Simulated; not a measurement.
# Cd2Tl2S4Ag5Sr, r2SCAN: a self-consistent calculation at fixed positions

Program: an electronic-structure code (development build), plane waves with its own PAW datasets. The cell is a stack of two films. It was generated, and needn't be a real material.

## Input

Lengths are in Å, energies in eV and positions fractional. Keys for the starting density, mixing and convergence are left out.

```yaml
crystal:
  lattice:
    - [6.434904, -0.052723, 0.015275]
    - [0.034898, -4.239396, 0.008487]
    - [0.029605, -0.02485, 12.443711]
  atoms:
    - { symbol: Cd, position: [0.836098, 0.28887, 0.151749] }
    - { symbol: Cd, position: [0.83629, 0.750443, 0.37844] }
    - { symbol: Tl, position: [0.348303, 0.278116, 0.112492] }
    - { symbol: Tl, position: [0.374505, 0.7647, 0.369883] }
    - { symbol: S, position: [0.092444, 0.761517, 0.221899] }
    - { symbol: S, position: [0.084981, 0.267704, 0.457449] }
    - { symbol: S, position: [0.580851, 0.756313, 0.034245] }
    - { symbol: S, position: [0.589969, 0.257858, 0.308549] }
    - { symbol: Ag, position: [0.242775, 0.092822, 0.762979] }
    - { symbol: Ag, position: [0.740569, 0.988846, 0.891717] }
    - { symbol: Ag, position: [0.984121, 0.577448, 0.818268] }
    - { symbol: Ag, position: [0.485474, 0.542135, 0.827304] }
    - { symbol: Ag, position: [0.232253, 0.539807, 0.618568] }
    - { symbol: Sr, position: [0.733994, 0.063367, 0.623636] }
kpoints:
  mp_grid: { grid: [3, 4, 2], shift: [0.0, 0.0, 0.0] }
magnetization:
  spin_polarized: false
scf:
  occupations: { method: fermi_dirac }
  lower_state_search: "off"
hamiltonian:
  pseudopotentials: { kind: paw }
  xc: r2scan
basis:
  ecutwfc: 500
```

## Result

- Free energy: -84652.8352 eV per cell, -6046.6311 eV per atom (its zero depends on the PAW datasets)
- Energy extrapolated to zero smearing: -84652.7692 eV per cell
- Valence electrons: 195
- k-points at the start of the run: 14
- Spin: not polarised

Electrons near each atom are the smooth valence density's integral over a sphere (radii in Å: Cd 1.40, Tl 1.40, S 1.32, Ag 1.40, Sr 1.40). The spheres may overlap, only waves up to 11 Å⁻¹ are summed, and the values aren't ionic charges.

| Atom | Electrons |
|---|---|
| Cd 1 | 18.57 |
| Cd 2 | 18.67 |
| Tl 3 | 11.29 |
| Tl 4 | 11.36 |
| S 5 | 5.34 |
| S 6 | 5.25 |
| S 7 | 5.36 |
| S 8 | 5.42 |
| Ag 9 | 18.11 |
| Ag 10 | 18.24 |
| Ag 11 | 18.08 |
| Ag 12 | 18.04 |
| Ag 13 | 18.03 |
| Sr 14 | 7.93 |

Long-wave Fourier components of the smooth valence density, as its integral over the cell times exp(-iG·r), in electrons:

| h k l | d, Å | Re | Im |
|---|---|---|---|
| 0 0 1 | 12.444 | 9.14 | 22.2 |
| 1 0 0 | 6.434 | 5.21 | 4.70 |
| 0 0 2 | 6.222 | -36.4 | 25.0 |
| 1 0 1 | 5.726 | 14.0 | 15.0 |
| 1 0 -1 | 5.704 | -32.5 | 21.6 |
| 1 0 2 | 4.483 | -29.8 | 8.99 |
| 1 0 -2 | 4.462 | 18.0 | 16.8 |
| 0 1 0 | 4.239 | -14.0 | 5.71 |
| 0 0 3 | 4.148 | -27.2 | -21.1 |
| 0 1 1 | 4.017 | -0.14 | -24.9 |
| 0 1 -1 | 4.008 | 7.63 | -14.0 |
| 1 1 0 | 3.567 | -7.11 | 20.5 |
| 1 -1 0 | 3.513 | 1.61 | 16.3 |
| 0 1 2 | 3.510 | -37.1 | 13.6 |

This state isn't known to be the ground state.
